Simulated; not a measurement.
# Cl6HgRhCs2, LDA: a self-consistent calculation at fixed positions

Program: an electronic-structure code (development build), plane waves with its own PAW datasets. The cell is a crystal's, with a point defect. It was generated, and needn't be a real material.

## Input

Lengths are in Å, energies in eV and positions fractional. Keys for the starting density, mixing and convergence are left out.

```yaml
crystal:
  lattice:
    - [-0.064506, 7.302588, 0.023408]
    - [7.307237, -0.064506, -0.00861]
    - [3.627664, 3.601917, -5.37251]
  atoms:
    - { symbol: Cl, position: [0.994899, 0.981196, 0.030025] }
    - { symbol: Hg, position: [0.533132, 0.516893, 0.993486] }
    - { symbol: Cl, position: [0.303497, 0.287585, 0.408303] }
    - { symbol: Rh, position: [0.714012, 0.680367, 0.581302] }
    - { symbol: Cs, position: [0.745202, 0.224987, 0.520476] }
    - { symbol: Cs, position: [0.29844, 0.805977, 0.443222] }
    - { symbol: Cl, position: [0.200346, 0.233596, 0.991931] }
    - { symbol: Cl, position: [0.270076, 0.762513, 0.977589] }
    - { symbol: Cl, position: [0.780508, 0.769932, 0.002057] }
    - { symbol: Cl, position: [0.749859, 0.205831, 0.987378] }
kpoints:
  mp_grid: { grid: [3, 3, 4], shift: [0.0, 0.0, 0.5] }
magnetization:
  spin_polarized: false
scf:
  occupations: { method: fermi_dirac }
  lower_state_search: "off"
hamiltonian:
  pseudopotentials: { kind: paw }
  xc: lda
basis:
  ecutwfc: 420
```

## Result

- Free energy: -37078.1817 eV per cell, -3707.8182 eV per atom (its zero depends on the PAW datasets)
- Energy extrapolated to zero smearing: -37078.0340 eV per cell
- Valence electrons: 97
- k-points at the start of the run: 18
- Spin: not polarised

Electrons near each atom are the smooth valence density's integral over a sphere (radii in Å: Cl 1.28, Hg 1.40, Rh 1.40, Cs 1.40). The spheres may overlap, only waves up to 11 Å⁻¹ are summed, and the values aren't ionic charges.

| Atom | Electrons |
|---|---|
| Cl 1 | 6.17 |
| Hg 2 | 18.98 |
| Cl 3 | 6.29 |
| Rh 4 | 16.13 |
| Cs 5 | 6.66 |
| Cs 6 | 6.67 |
| Cl 7 | 6.15 |
| Cl 8 | 6.11 |
| Cl 9 | 6.17 |
| Cl 10 | 6.13 |

Long-wave Fourier components of the smooth valence density, as its integral over the cell times exp(-iG·r), in electrons:

| h k l | d, Å | Re | Im |
|---|---|---|---|
| 1 0 0 | 6.060 | -16.7 | 13.3 |
| 0 1 1 | 6.051 | -11.6 | -8.20 |
| 0 1 0 | 6.038 | -12.7 | 10.2 |
| 1 0 1 | 6.024 | -15.3 | -6.27 |
| 0 0 1 | 5.380 | 15.7 | 3.89 |
| 1 -1 0 | 5.211 | 29.8 | -2.71 |
| 1 1 1 | 5.120 | 30.2 | -0.20 |
| 1 -1 -1 | 3.755 | 11.7 | -1.01 |
| 1 -1 1 | 3.732 | 13.1 | 6.04 |
| 1 1 0 | 3.714 | 12.3 | -11.0 |
| 1 1 2 | 3.703 | 11.7 | -0.78 |
| 0 2 1 | 3.653 | 25.8 | -0.55 |
| 2 0 1 | 3.651 | 26.1 | -9.15 |
| 1 0 -1 | 3.227 | 5.20 | -2.31 |

This state isn't known to be the ground state.
